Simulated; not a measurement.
# Ta4Si2O8, a composed functional: a self-consistent calculation at fixed positions

Program: an electronic-structure code (development build), plane waves with its own PAW datasets. The cell is a known structure type with other elements put in, at an estimated volume. It was generated, and needn't be a real material.

## Input

Lengths are in Å, energies in eV and positions fractional. Keys for the starting density, mixing and convergence are left out.

```yaml
crystal:
  lattice:
    - [0.0, 4.32695, 4.32695]
    - [4.32695, 0.0, 4.32695]
    - [4.32695, 4.32695, 0.0]
  atoms:
    - { symbol: Ta, position: [0.625, 0.625, 0.625] }
    - { symbol: Ta, position: [0.125, 0.625, 0.625] }
    - { symbol: Ta, position: [0.625, 0.625, 0.125] }
    - { symbol: Ta, position: [0.625, 0.125, 0.625] }
    - { symbol: Si, position: [0.0, 0.0, 0.0] }
    - { symbol: Si, position: [0.25, 0.25, 0.25] }
    - { symbol: O, position: [0.3658, 0.3658, 0.3658] }
    - { symbol: O, position: [0.3474, 0.8842, 0.8842] }
    - { symbol: O, position: [0.3658, 0.3658, 0.9026] }
    - { symbol: O, position: [0.8842, 0.3474, 0.8842] }
    - { symbol: O, position: [0.9026, 0.3658, 0.3658] }
    - { symbol: O, position: [0.8842, 0.8842, 0.8842] }
    - { symbol: O, position: [0.3658, 0.9026, 0.3658] }
    - { symbol: O, position: [0.8842, 0.8842, 0.3474] }
kpoints:
  mp_grid: { grid: [4, 4, 4], shift: [0.0, 0.0, 0.0] }
magnetization:
  spin_polarized: false
scf:
  occupations: { method: cold, width: 0.2346 }
  lower_state_search: "off"
hamiltonian:
  pseudopotentials: { kind: paw }
  xc: { exchange: r2scan, correlation: pbe }
basis:
  ecutwfc: 500
```

## Result

- Free energy: -45602.1787 eV per cell, -3257.2985 eV per atom (its zero depends on the PAW datasets)
- Energy extrapolated to zero smearing: -45602.1632 eV per cell
- Valence electrons: 108
- k-points at the start of the run: 8
- Spin: not polarised

Electrons near each atom are the smooth valence density's integral over a sphere (radii in Å: Ta 1.40, Si 1.40, O 0.95). The spheres may overlap, only waves up to 11 Å⁻¹ are summed, and the values aren't ionic charges.

| Atom | Electrons |
|---|---|
| Ta 1 | 11.31 |
| Ta 2 | 11.31 |
| Ta 3 | 11.31 |
| Ta 4 | 11.31 |
| Si 5 | 5.56 |
| Si 6 | 5.56 |
| O 7 | 5.85 |
| O 8 | 5.85 |
| O 9 | 5.85 |
| O 10 | 5.85 |
| O 11 | 5.85 |
| O 12 | 5.85 |
| O 13 | 5.85 |
| O 14 | 5.85 |

Long-wave Fourier components of the smooth valence density, as its integral over the cell times exp(-iG·r), in electrons:

| h k l | d, Å | Re | Im |
|---|---|---|---|
| 0 0 1 | 4.996 | -9.12 | 9.12 |
| 0 1 0 | 4.996 | -9.12 | 9.12 |
| 1 0 0 | 4.996 | -9.12 | 9.12 |
| 1 1 1 | 4.996 | -9.12 | -9.12 |
| 0 1 -1 | 3.060 | 2.63 | 0.00 |
| 1 0 -1 | 3.060 | 2.63 | 0.00 |
| 1 1 2 | 3.060 | 2.63 | 0.00 |
| 1 2 1 | 3.060 | 2.63 | 0.00 |
| 1 -1 0 | 3.060 | 2.63 | 0.00 |
| 2 1 1 | 3.060 | 2.63 | 0.00 |
| 1 1 -1 | 2.609 | 8.96 | -8.96 |
| 1 2 0 | 2.609 | 8.96 | 8.96 |
| 1 2 2 | 2.609 | 8.96 | -8.96 |
| 2 1 0 | 2.609 | 8.96 | 8.96 |

This state isn't known to be the ground state.
